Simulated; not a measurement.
# SeRuCu, PBE: a self-consistent calculation at fixed positions

Program: an electronic-structure code (development build), plane waves with its own PAW datasets. The cell is a known structure type with other elements put in, then strained and with its atoms displaced. It was generated, and needn't be a real material.

## Input

Lengths are in Å, energies in eV and positions fractional. Keys for the starting density, mixing and convergence are left out.

```yaml
crystal:
  lattice:
    - [0.08697, 2.891287, 3.17514]
    - [3.059921, -0.033943, 3.296053]
    - [2.986922, 2.939201, 0.039056]
  atoms:
    - { symbol: Se, position: [3.2e-05, 0.964114, 0.04369] }
    - { symbol: Ru, position: [0.452035, 0.495113, 0.49527] }
    - { symbol: Cu, position: [0.266084, 0.244134, 0.288059] }
kpoints:
  mp_grid: { grid: [5, 5, 5], shift: [0.5, 0.0, 0.0] }
magnetization:
  spin_polarized: false
scf:
  occupations: { method: fermi_dirac }
  lower_state_search: "off"
hamiltonian:
  pseudopotentials: { kind: paw }
  xc: pbe
basis:
  ecutwfc: 420
```

## Result

- Free energy: -17970.3332 eV per cell, -5990.1111 eV per atom (its zero depends on the PAW datasets)
- Energy extrapolated to zero smearing: -17970.2447 eV per cell
- Valence electrons: 51
- k-points at the start of the run: 63
- Spin: not polarised

Electrons near each atom are the smooth valence density's integral over a sphere (radii in Å: Se 1.40, Ru 1.40, Cu 1.40). The spheres may overlap, only waves up to 11 Å⁻¹ are summed, and the values aren't ionic charges.

| Atom | Electrons |
|---|---|
| Se 1 | 14.94 |
| Ru 2 | 14.87 |
| Cu 3 | 18.76 |

Long-wave Fourier components of the smooth valence density, as its integral over the cell times exp(-iG·r), in electrons:

| h k l | d, Å | Re | Im |
|---|---|---|---|
| 0 1 0 | 3.587 | 1.11 | -13.2 |
| 1 1 1 | 3.537 | 6.22 | 10.3 |
| 0 0 1 | 3.482 | -3.20 | -18.5 |
| 1 0 0 | 3.410 | -0.13 | -18.4 |
| 1 1 0 | 3.212 | 5.68 | 6.84 |
| 0 1 1 | 2.977 | 6.09 | 3.00 |
| 1 0 1 | 2.931 | 5.62 | 5.07 |
| 1 2 1 | 2.242 | 26.8 | 0.90 |
| 0 1 -1 | 2.195 | 25.9 | 7.37 |
| 2 1 1 | 2.137 | 24.3 | -1.12 |
| 1 0 -1 | 2.129 | 26.0 | 5.60 |
| 1 1 2 | 2.095 | 23.6 | -6.24 |
| 1 -1 0 | 2.083 | 25.5 | -1.74 |
| 1 2 0 | 1.949 | 1.96 | 12.4 |

This state isn't known to be the ground state.
